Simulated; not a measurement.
# Si2Tb, PBEsol with spin-orbit coupling: a self-consistent calculation at fixed positions

Program: an electronic-structure code (development build), plane waves with its own PAW datasets. The cell is strained, with displaced atoms. It was generated, and needn't be a real material.

## Input

Lengths are in Å, energies in eV and positions fractional. Keys for the starting density, mixing and convergence are left out.

```yaml
crystal:
  lattice:
    - [3.85628, 0.099193, 0.021549]
    - [-1.842236, 3.359468, 0.011761]
    - [0.023224, 0.028045, 4.138801]
  atoms:
    - { symbol: Si, position: [0.344012, 0.680467, 0.495407] }
    - { symbol: Si, position: [0.684903, 0.33863, 0.475772] }
    - { symbol: Tb, position: [0.996848, 0.015281, 0.003254], spin: 6, spin_axis: [0.00561, 0.00678, 0.99996] }
kpoints:
  mp_grid: { grid: [5, 5, 4], shift: [0.0, 0.0, 0.0] }
magnetization:
  noncollinear: true
  spin_orbit: true
scf:
  occupations: { method: fermi_dirac }
hamiltonian:
  pseudopotentials: { kind: paw_fr }
  xc: pbesol
basis:
  ecutwfc: 420
```

## Result

- Free energy: -11092.9865 eV per cell, -3697.6622 eV per atom (its zero depends on the PAW datasets)
- Energy extrapolated to zero smearing: -11092.8861 eV per cell
- Valence electrons: 27
- k-points at the start of the run: 100
- Spin: spinor wavefunctions
- Total spin moment of the cell: about (2.6, 4.9, 0.1) μB

Electrons near each atom are the smooth valence density's integral over a sphere (radii in Å: Si 1.40, Tb 1.40). The spheres may overlap, only waves up to 11 Å⁻¹ are summed, and the values aren't ionic charges. The spin moments are the program's own, under a smooth weight round each atom that overlaps its neighbours', so an atom can show some of a neighbour's spin and they needn't add up to the total.

| Atom | Electrons | Spin moment (x, y, z), μB |
|---|---|---|
| Si 1 | 3.83 | -0.02, -0.04, 0.00 |
| Si 2 | 3.84 | -0.02, -0.04, 0.00 |
| Tb 3 | 16.87 | 2.54, 4.88, 0.12 |

Long-wave Fourier components of the smooth valence density, as its integral over the cell times exp(-iG·r), in electrons:

| h k l | d, Å | Re | Im |
|---|---|---|---|
| 0 0 1 | 4.138 | 10.1 | -0.68 |
| 1 0 0 | 3.429 | 11.2 | 0.40 |
| 0 1 0 | 3.405 | 11.2 | -1.13 |
| 1 -1 0 | 3.283 | 10.7 | 1.48 |
| 1 0 1 | 2.661 | 11.2 | -0.01 |
| 0 1 1 | 2.647 | 10.9 | -1.19 |
| 1 0 -1 | 2.620 | 10.8 | 0.31 |
| 0 1 -1 | 2.613 | 10.9 | -0.87 |
| 1 -1 1 | 2.575 | 10.6 | 0.99 |
| 1 -1 -1 | 2.568 | 10.7 | 1.27 |
| 0 0 2 | 2.069 | 8.08 | -0.27 |
| 1 1 0 | 2.001 | 7.67 | -0.59 |
| 2 -1 0 | 1.926 | 7.05 | 0.98 |
| 1 -2 0 | 1.914 | 6.86 | 1.50 |

This state isn't known to be the ground state. An open f shell has many self-consistent states, and a run often ends in a higher one.
